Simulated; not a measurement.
# CaF6PdCl, r2SCAN: a self-consistent calculation at fixed positions

Program: an electronic-structure code (development build), plane waves with its own PAW datasets. The cell is a crystal's, with a point defect. It was generated, and needn't be a real material.

## Input

Lengths are in Å, energies in eV and positions fractional. Keys for the starting density, mixing and convergence are left out.

```yaml
crystal:
  lattice:
    - [2.606863, 4.767628, -0.00084]
    - [-2.925369, 4.951518, -0.036865]
    - [-2.785443, 1.6914, 5.115528]
  atoms:
    - { symbol: Ca, position: [0.495158, 0.001726, 0.495555] }
    - { symbol: F, position: [0.23869, 0.860134, 0.784892] }
    - { symbol: F, position: [0.899683, 0.468492, 0.785175] }
    - { symbol: F, position: [0.631601, 0.123979, 0.787654] }
    - { symbol: F, position: [0.74505, 0.159813, 0.210639] }
    - { symbol: F, position: [0.094774, 0.538175, 0.210942] }
    - { symbol: F, position: [0.361516, 0.890783, 0.215557] }
    - { symbol: Pd, position: [0.999633, 0.999681, 0.998842] }
    - { symbol: Cl, position: [0.390728, 0.319083, 0.914505] }
kpoints:
  mp_grid: { grid: [4, 4, 4], shift: [0.0, 0.0, 0.0] }
magnetization:
  spin_polarized: false
scf:
  occupations: { method: fermi_dirac }
  lower_state_search: "off"
hamiltonian:
  pseudopotentials: { kind: paw }
  xc: r2scan
basis:
  ecutwfc: 500
```

## Result

- Free energy: -14746.4272 eV per cell, -1638.4919 eV per atom (its zero depends on the PAW datasets)
- Energy extrapolated to zero smearing: -14746.3376 eV per cell
- Valence electrons: 77
- k-points at the start of the run: 36
- Spin: not polarised

Electrons near each atom are the smooth valence density's integral over a sphere (radii in Å: Ca 1.40, F 0.96, Pd 1.40, Cl 1.28). The spheres may overlap, only waves up to 11 Å⁻¹ are summed, and the values aren't ionic charges.

| Atom | Electrons |
|---|---|
| Ca 1 | 8.38 |
| F 2 | 6.72 |
| F 3 | 6.69 |
| F 4 | 6.79 |
| F 5 | 6.73 |
| F 6 | 6.67 |
| F 7 | 6.71 |
| Pd 8 | 17.41 |
| Cl 9 | 6.43 |

Long-wave Fourier components of the smooth valence density, as its integral over the cell times exp(-iG·r), in electrons:

| h k l | d, Å | Re | Im |
|---|---|---|---|
| 0 0 1 | 5.139 | 20.9 | 2.45 |
| 0 1 1 | 4.686 | 9.54 | -5.41 |
| 1 1 0 | 4.637 | 7.87 | 4.40 |
| 1 0 0 | 4.478 | 5.67 | -3.45 |
| 0 1 0 | 4.189 | 22.9 | -4.79 |
| 1 1 1 | 4.093 | 21.6 | 4.15 |
| 1 0 -1 | 3.981 | 20.1 | -1.02 |
| 1 1 -1 | 3.029 | 15.0 | 3.13 |
| 0 1 2 | 3.017 | 16.0 | -1.73 |
| 1 0 1 | 2.983 | 12.9 | -2.02 |
| 1 2 1 | 2.875 | 4.57 | 1.99 |
| 1 -1 -1 | 2.761 | 2.47 | -3.83 |
| 2 1 0 | 2.714 | 3.26 | -1.46 |
| 0 1 -1 | 2.634 | 3.08 | -1.59 |

This state isn't known to be the ground state.
